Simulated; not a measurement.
# Li2SnBr, r2SCAN: a self-consistent calculation at fixed positions

Program: an electronic-structure code (development build), plane waves with its own PAW datasets. The cell is a known structure type with other elements put in, then strained and with its atoms displaced. It was generated, and needn't be a real material.

## Input

Lengths are in Å, energies in eV and positions fractional. Keys for the starting density, mixing and convergence are left out.

```yaml
crystal:
  lattice:
    - [0.007823, 3.499992, 3.481258]
    - [3.487759, 0.002485, 3.486597]
    - [3.485372, 3.502944, 0.004871]
  atoms:
    - { symbol: Li, position: [0.27023, 0.247998, 0.229276] }
    - { symbol: Li, position: [0.770449, 0.744661, 0.744086] }
    - { symbol: Sn, position: [0.489334, 0.527078, 0.475796] }
    - { symbol: Br, position: [0.004816, 0.978411, 0.031606] }
kpoints:
  mp_grid: { grid: [5, 5, 5], shift: [0.5, 0.0, 0.5] }
magnetization:
  spin_polarized: false
scf:
  occupations: { method: fermi_dirac, width: 0.0139 }
  lower_state_search: "off"
hamiltonian:
  pseudopotentials: { kind: paw }
  xc: r2scan
basis:
  ecutwfc: 500
```

## Result

- Free energy: -9242.5372 eV per cell, -2310.6343 eV per atom (its zero depends on the PAW datasets)
- Energy extrapolated to zero smearing: -9242.5357 eV per cell
- Valence electrons: 27
- k-points at the start of the run: 63
- Spin: not polarised

Electrons near each atom are the smooth valence density's integral over a sphere (radii in Å: Li 1.40, Sn 1.40, Br 1.40). The spheres may overlap, only waves up to 11 Å⁻¹ are summed, and the values aren't ionic charges.

| Atom | Electrons |
|---|---|
| Li 1 | 2.50 |
| Li 2 | 2.50 |
| Sn 3 | 12.22 |
| Br 4 | 6.01 |

Long-wave Fourier components of the smooth valence density, as its integral over the cell times exp(-iG·r), in electrons:

| h k l | d, Å | Re | Im |
|---|---|---|---|
| 1 1 1 | 4.034 | -6.01 | -0.88 |
| 0 1 0 | 4.030 | -5.77 | 2.28 |
| 0 0 1 | 4.026 | -5.57 | -2.34 |
| 1 0 0 | 4.021 | -5.80 | -0.80 |
| 1 0 1 | 3.500 | 8.66 | 1.37 |
| 0 1 1 | 3.483 | 8.91 | -0.82 |
| 1 1 0 | 3.482 | 8.86 | -0.15 |
| 1 1 2 | 2.471 | 11.5 | 1.04 |
| 0 1 -1 | 2.469 | 11.3 | -1.74 |
| 2 1 1 | 2.468 | 11.7 | 0.07 |
| 1 -1 0 | 2.467 | 11.5 | 0.79 |
| 1 2 1 | 2.466 | 11.7 | -0.73 |
| 1 0 -1 | 2.459 | 11.5 | -0.96 |
| 2 1 2 | 2.110 | -4.18 | -1.84 |

This state isn't known to be the ground state.
